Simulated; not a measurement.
# ZnCu3, r2SCAN: a self-consistent calculation at fixed positions

Program: an electronic-structure code (development build), plane waves with its own PAW datasets. The cell is a known structure type with other elements put in, then strained and with its atoms displaced. It was generated, and needn't be a real material.

## Input

Lengths are in Å, energies in eV and positions fractional. Keys for the starting density, mixing and convergence are left out.

```yaml
crystal:
  lattice:
    - [3.657718, -0.023522, 0.025954]
    - [-0.023522, 3.576439, -0.004972]
    - [0.025954, -0.004972, 3.733981]
  atoms:
    - { symbol: Zn, position: [0.474667, 0.489679, 0.946168] }
    - { symbol: Cu, position: [0.019573, 0.966949, 0.023017] }
    - { symbol: Cu, position: [0.958698, 0.506927, 0.503776] }
    - { symbol: Cu, position: [0.449304, 0.006631, 0.475565] }
kpoints:
  mp_grid: { grid: [5, 5, 5], shift: [0.5, 0.0, 0.0] }
magnetization:
  spin_polarized: false
scf:
  occupations: { method: fermi_dirac }
  lower_state_search: "off"
hamiltonian:
  pseudopotentials: { kind: paw }
  xc: r2scan
basis:
  ecutwfc: 500
```

## Result

- Free energy: -23219.3404 eV per cell, -5804.8351 eV per atom (its zero depends on the PAW datasets)
- Energy extrapolated to zero smearing: -23219.3134 eV per cell
- Valence electrons: 69
- k-points at the start of the run: 63
- Spin: not polarised

Electrons near each atom are the smooth valence density's integral over a sphere (radii in Å: Zn 1.40, Cu 1.40). The spheres may overlap, only waves up to 11 Å⁻¹ are summed, and the values aren't ionic charges.

| Atom | Electrons |
|---|---|
| Zn 1 | 11.60 |
| Cu 2 | 18.81 |
| Cu 3 | 18.77 |
| Cu 4 | 18.80 |

Long-wave Fourier components of the smooth valence density, as its integral over the cell times exp(-iG·r), in electrons:

| h k l | d, Å | Re | Im |
|---|---|---|---|
| 0 0 1 | 3.734 | -7.00 | -1.22 |
| 1 0 0 | 3.657 | 6.73 | -4.32 |
| 0 1 0 | 3.576 | 6.12 | 2.67 |
| 1 0 1 | 2.631 | 5.18 | -4.34 |
| 1 0 -1 | 2.595 | 6.29 | 0.10 |
| 0 1 -1 | 2.586 | 5.51 | 9.13 |
| 0 1 1 | 2.579 | 6.44 | -4.60 |
| 1 -1 0 | 2.574 | -5.07 | -12.5 |
| 1 1 0 | 2.541 | -5.17 | -3.71 |
| 1 -1 1 | 2.131 | 38.5 | 6.49 |
| 1 1 1 | 2.108 | 39.8 | 10.0 |
| 1 -1 -1 | 2.107 | 40.8 | 2.43 |
| 1 1 -1 | 2.093 | 41.1 | 6.16 |
| 0 0 2 | 1.867 | 36.0 | 3.43 |

This state isn't known to be the ground state.
